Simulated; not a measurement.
# Mo2, a composed functional: a self-consistent calculation at fixed positions

Program: an electronic-structure code (development build), plane waves with its own PAW datasets. The cell is a known structure type with other elements put in, at an estimated volume. It was generated, and needn't be a real material.

## Input

Lengths are in Å, energies in eV and positions fractional. Keys for the starting density, mixing and convergence are left out.

```yaml
crystal:
  lattice:
    - [1.484964, 2.572033, 0.0]
    - [-1.484964, 2.572033, 0.0]
    - [0.0, 0.0, 4.830226]
  atoms:
    - { symbol: Mo, position: [0.33333, 0.33334, 0.25] }
    - { symbol: Mo, position: [0.66666, 0.66667, 0.75] }
kpoints:
  mp_grid: { grid: [7, 7, 4], shift: [0.0, 0.0, 0.5] }
magnetization:
  spin_polarized: false
scf:
  occupations: { method: fermi_dirac }
  lower_state_search: "off"
hamiltonian:
  pseudopotentials: { kind: paw }
  xc: { exchange: { b88: 0.14, slater: 0.86 }, correlation: lda }
basis:
  ecutwfc: 420
```

## Result

- Free energy: -9733.1145 eV per cell, -4866.5573 eV per atom (its zero depends on the PAW datasets)
- Energy extrapolated to zero smearing: -9733.0537 eV per cell
- Valence electrons: 28
- k-points at the start of the run: 16
- Spin: not polarised

Electrons near each atom are the smooth valence density's integral over a sphere (radii in Å: Mo 1.40). The spheres may overlap, only waves up to 11 Å⁻¹ are summed, and the values aren't ionic charges.

| Atom | Electrons |
|---|---|
| Mo 1 | 12.51 |
| Mo 2 | 12.51 |

Long-wave Fourier components of the smooth valence density, as its integral over the cell times exp(-iG·r), in electrons:

| h k l | d, Å | Re | Im |
|---|---|---|---|
| 0 1 0 | 2.572 | -6.41 | 0.00 |
| 1 1 0 | 2.572 | -6.41 | 0.00 |
| 1 0 0 | 2.572 | -6.41 | 0.00 |
| 0 0 2 | 2.415 | -11.7 | 0.00 |
| 0 1 1 | 2.270 | -9.24 | 0.00 |
| 0 1 -1 | 2.270 | 9.24 | 0.00 |
| 1 1 1 | 2.270 | 9.24 | 0.00 |
| 1 1 -1 | 2.270 | -9.24 | 0.00 |
| 1 0 1 | 2.270 | -9.24 | 0.00 |
| 1 0 -1 | 2.270 | 9.24 | 0.00 |
| 0 1 2 | 1.761 | 3.38 | 0.00 |
| 0 1 -2 | 1.761 | 3.38 | 0.00 |
| 1 1 2 | 1.761 | 3.38 | 0.00 |
| 1 1 -2 | 1.761 | 3.38 | 0.00 |

This state isn't known to be the ground state.
